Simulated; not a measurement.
# Co2Se8Sn2Cu4, r2SCAN: a self-consistent calculation at fixed positions

Program: an electronic-structure code (development build), plane waves with its own PAW datasets. The cell is a slab in vacuum. It was generated, and needn't be a real material.

## Input

Lengths are in Å, energies in eV and positions fractional. Keys for the starting density, mixing and convergence are left out.

```yaml
crystal:
  lattice:
    - [5.865195, 0.0, 0.0]
    - [2.918779, -6.650222, 0.0]
    - [0.0, 0.0, 26.35546376]
  atoms:
    - { symbol: Co, position: [0.97405, 0.081241, 0.34502605] }
    - { symbol: Co, position: [0.784375, 0.450184, 0.53490421] }
    - { symbol: Se, position: [0.276273, 0.945814, 0.412299] }
    - { symbol: Se, position: [0.09835, 0.348734, 0.60776] }
    - { symbol: Se, position: [0.565685, 0.375048, 0.36545145] }
    - { symbol: Se, position: [0.387854, 0.767032, 0.55415047] }
    - { symbol: Se, position: [0.880671, 0.761787, 0.32251377] }
    - { symbol: Se, position: [0.697161, 0.144504, 0.51713866] }
    - { symbol: Se, position: [0.970325, 0.57234, 0.4649631] }
    - { symbol: Se, position: [0.778734, 0.973703, 0.65390865] }
    - { symbol: Sn, position: [0.377241, 0.277747, 0.44253979] }
    - { symbol: Sn, position: [0.215326, 0.637435, 0.62921979] }
    - { symbol: Cu, position: [0.679101, 0.65364, 0.39495188] }
    - { symbol: Cu, position: [0.486677, 0.06402, 0.58227951] }
    - { symbol: Cu, position: [0.081726, 0.849425, 0.49120054] }
    - { symbol: Cu, position: [0.893305, 0.256775, 0.67748623] }
kpoints:
  mp_grid: { grid: [4, 3, 1], shift: [0.0, 0.0, 0.0] }
magnetization:
  spin_polarized: false
scf:
  occupations: { method: fermi_dirac }
  lower_state_search: "off"
hamiltonian:
  pseudopotentials: { kind: paw }
  xc: r2scan
efield:
  axis: 3
  dipole_correction: true
  amplitude: -0.029
basis:
  ecutwfc: 500
```

## Result

- Free energy: -92687.0663 eV per cell, -5792.9416 eV per atom (its zero depends on the PAW datasets)
- Energy extrapolated to zero smearing: -92686.8210 eV per cell
- Valence electrons: 266
- k-points at the start of the run: 7
- Spin: not polarised

Electrons near each atom are the smooth valence density's integral over a sphere (radii in Å: Co 1.39, Se 1.40, Sn 1.40, Cu 1.40). The spheres may overlap, only waves up to 11 Å⁻¹ are summed, and the values aren't ionic charges.

| Atom | Electrons |
|---|---|
| Co 1 | 16.07 |
| Co 2 | 16.25 |
| Se 3 | 15.00 |
| Se 4 | 15.12 |
| Se 5 | 15.00 |
| Se 6 | 15.12 |
| Se 7 | 14.77 |
| Se 8 | 15.11 |
| Se 9 | 15.12 |
| Se 10 | 14.96 |
| Sn 11 | 12.19 |
| Sn 12 | 12.16 |
| Cu 13 | 18.42 |
| Cu 14 | 18.51 |
| Cu 15 | 18.48 |
| Cu 16 | 18.16 |

Long-wave Fourier components of the smooth valence density, as its integral over the cell times exp(-iG·r), in electrons:

| h k l | d, Å | Re | Im |
|---|---|---|---|
| 0 0 1 | 26.355 | -206 | 0.64 |
| 0 0 2 | 13.178 | 74.6 | -1.44 |
| 0 0 3 | 8.785 | 29.4 | 3.22 |
| 0 1 0 | 6.650 | 12.7 | -1.59 |
| 0 0 4 | 6.589 | -48.3 | -6.91 |
| 0 1 1 | 6.448 | 17.5 | 1.42 |
| 0 1 -1 | 6.448 | -30.7 | -6.67 |
| 0 1 2 | 5.937 | -29.7 | 3.70 |
| 0 1 -2 | 5.937 | 19.5 | 18.4 |
| 1 0 0 | 5.371 | 24.0 | 28.6 |
| 1 1 0 | 5.362 | 12.8 | -2.36 |
| 0 1 3 | 5.302 | 15.3 | -6.18 |
| 0 1 -3 | 5.302 | 3.90 | -23.9 |
| 0 0 5 | 5.271 | 6.39 | 11.9 |

This state isn't known to be the ground state.
